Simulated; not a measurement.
# Sc2, a composed functional: a self-consistent calculation at fixed positions

Program: an electronic-structure code (development build), plane waves with its own PAW datasets. The cell is a known structure type with other elements put in, at an estimated volume. It was generated, and needn't be a real material.

## Input

Lengths are in Å, energies in eV and positions fractional. Keys for the starting density, mixing and convergence are left out.

```yaml
crystal:
  lattice:
    - [3.70507, 0.0, 0.0]
    - [-1.852535, 3.208685, 0.0]
    - [0.0, 0.0, 6.055045]
  atoms:
    - { symbol: Sc, position: [0.33333, 0.66667, 0.25] }
    - { symbol: Sc, position: [0.66666, 0.33333, 0.75] }
kpoints:
  mp_grid: { grid: [4, 4, 2], shift: [0, 0, 0] }
magnetization:
  spin_polarized: false
scf:
  occupations: { method: methfessel_paxton, width: 0.033 }
hamiltonian:
  pseudopotentials: { kind: paw }
  xc:
    exchange: pbe
    correlation: pbe
    exx: { coeff: 0.46, omega: 0.212 }
basis:
  ecutwfc: 420
```

## Result

The hybrid ran on the mesh above. Its free energy and density were then corrected to a 6×6×3 mesh, by adding the change that a PBE run showed between the two meshes.

- Free energy: -4271.4181 eV per cell, -2135.7091 eV per atom (its zero depends on the PAW datasets)
- Valence electrons: 22
- k-points at the start of the run: 8
- Spin: not polarised

Electrons near each atom are the smooth valence density's integral over a sphere (radii in Å: Sc 1.40). The spheres may overlap, only waves up to 11 Å⁻¹ are summed, and the values aren't ionic charges.

| Atom | Electrons |
|---|---|
| Sc 1 | 9.00 |
| Sc 2 | 9.00 |

Long-wave Fourier components of the smooth valence density, as its integral over the cell times exp(-iG·r), in electrons:

| h k l | d, Å | Re | Im |
|---|---|---|---|
| 0 1 0 | 3.209 | -6.39 | 0.00 |
| 1 0 0 | 3.209 | -6.39 | 0.00 |
| 1 -1 0 | 3.209 | -6.39 | 0.00 |
| 0 0 2 | 3.027 | -12.2 | 0.00 |
| 0 1 1 | 2.835 | 9.97 | 0.00 |
| 0 1 -1 | 2.835 | -9.97 | 0.00 |
| 1 0 1 | 2.835 | -9.97 | 0.00 |
| 1 0 -1 | 2.835 | 9.97 | 0.00 |
| 1 -1 1 | 2.835 | 9.97 | 0.00 |
| 1 -1 -1 | 2.835 | -9.97 | 0.00 |
| 0 1 2 | 2.202 | 4.67 | 0.00 |
| 0 1 -2 | 2.202 | 4.67 | 0.00 |
| 1 0 2 | 2.202 | 4.67 | 0.00 |
| 1 0 -2 | 2.202 | 4.67 | 0.00 |

This state isn't known to be the ground state.
